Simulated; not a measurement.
# F6BaPb, PBEsol: a self-consistent calculation at fixed positions

Program: an electronic-structure code (development build), plane waves with its own PAW datasets. The cell matches entry 1537422 of the Crystallography Open Database, at 1.005 times its volume per atom.

## Input

Lengths are in Å, energies in eV and positions fractional. Keys for the starting density, mixing and convergence are left out.

```yaml
crystal:
  lattice:
    - [4.987618, 0.0, 0.0]
    - [-0.593146, 4.952224, 0.0]
    - [-0.593146, -0.668431, 4.906905]
  atoms:
    - { symbol: F, position: [0.272, 0.272, 0.861] }
    - { symbol: F, position: [0.861, 0.272, 0.272] }
    - { symbol: F, position: [0.272, 0.861, 0.272] }
    - { symbol: F, position: [0.728, 0.728, 0.139] }
    - { symbol: F, position: [0.728, 0.139, 0.728] }
    - { symbol: F, position: [0.139, 0.728, 0.728] }
    - { symbol: Ba, position: [0.5, 0.5, 0.5] }
    - { symbol: Pb, position: [0.0, 0.0, 0.0] }
kpoints:
  mp_grid: { grid: [4, 4, 4], shift: [0.5, 0.5, 0.5] }
magnetization:
  spin_polarized: false
scf:
  occupations: { method: fermi_dirac }
  lower_state_search: "off"
hamiltonian:
  pseudopotentials: { kind: paw }
  xc: pbesol
basis:
  ecutwfc: 420
```

## Result

- Free energy: -22423.9945 eV per cell, -2802.9993 eV per atom (its zero depends on the PAW datasets)
- Energy extrapolated to zero smearing: -22423.9945 eV per cell
- Valence electrons: 66
- k-points at the start of the run: 10
- Spin: not polarised

Electrons near each atom are the smooth valence density's integral over a sphere (radii in Å: F 0.96, Ba 1.40, Pb 1.40). The spheres may overlap, only waves up to 11 Å⁻¹ are summed, and the values aren't ionic charges.

| Atom | Electrons |
|---|---|
| F 1 | 6.70 |
| F 2 | 6.70 |
| F 3 | 6.70 |
| F 4 | 6.70 |
| F 5 | 6.70 |
| F 6 | 6.70 |
| Ba 7 | 7.37 |
| Pb 8 | 12.45 |

Long-wave Fourier components of the smooth valence density, as the integral over the cell of the density times exp(-iG·r), in electrons:

| h k l | d, Å | Re | Im |
|---|---|---|---|
| 0 1 0 | 4.907 | 8.87 | 0.00 |
| 0 0 1 | 4.907 | 8.87 | 0.00 |
| 1 0 0 | 4.907 | 8.87 | 0.00 |
| 0 1 -1 | 3.731 | 5.13 | 0.00 |
| 1 0 -1 | 3.731 | 5.13 | 0.00 |
| 1 -1 0 | 3.731 | 5.13 | 0.00 |
| 0 1 1 | 3.257 | 16.3 | 0.00 |
| 1 0 1 | 3.257 | 16.3 | 0.00 |
| 1 1 0 | 3.257 | 16.3 | 0.00 |
| 1 1 -1 | 2.970 | 13.5 | 0.00 |
| 1 -1 1 | 2.970 | 13.5 | 0.00 |
| 1 -1 -1 | 2.970 | 13.5 | 0.00 |
| 1 1 1 | 2.514 | -20.5 | 0.00 |
| 0 2 0 | 2.454 | -12.0 | 0.00 |

This state isn't known to be the ground state.
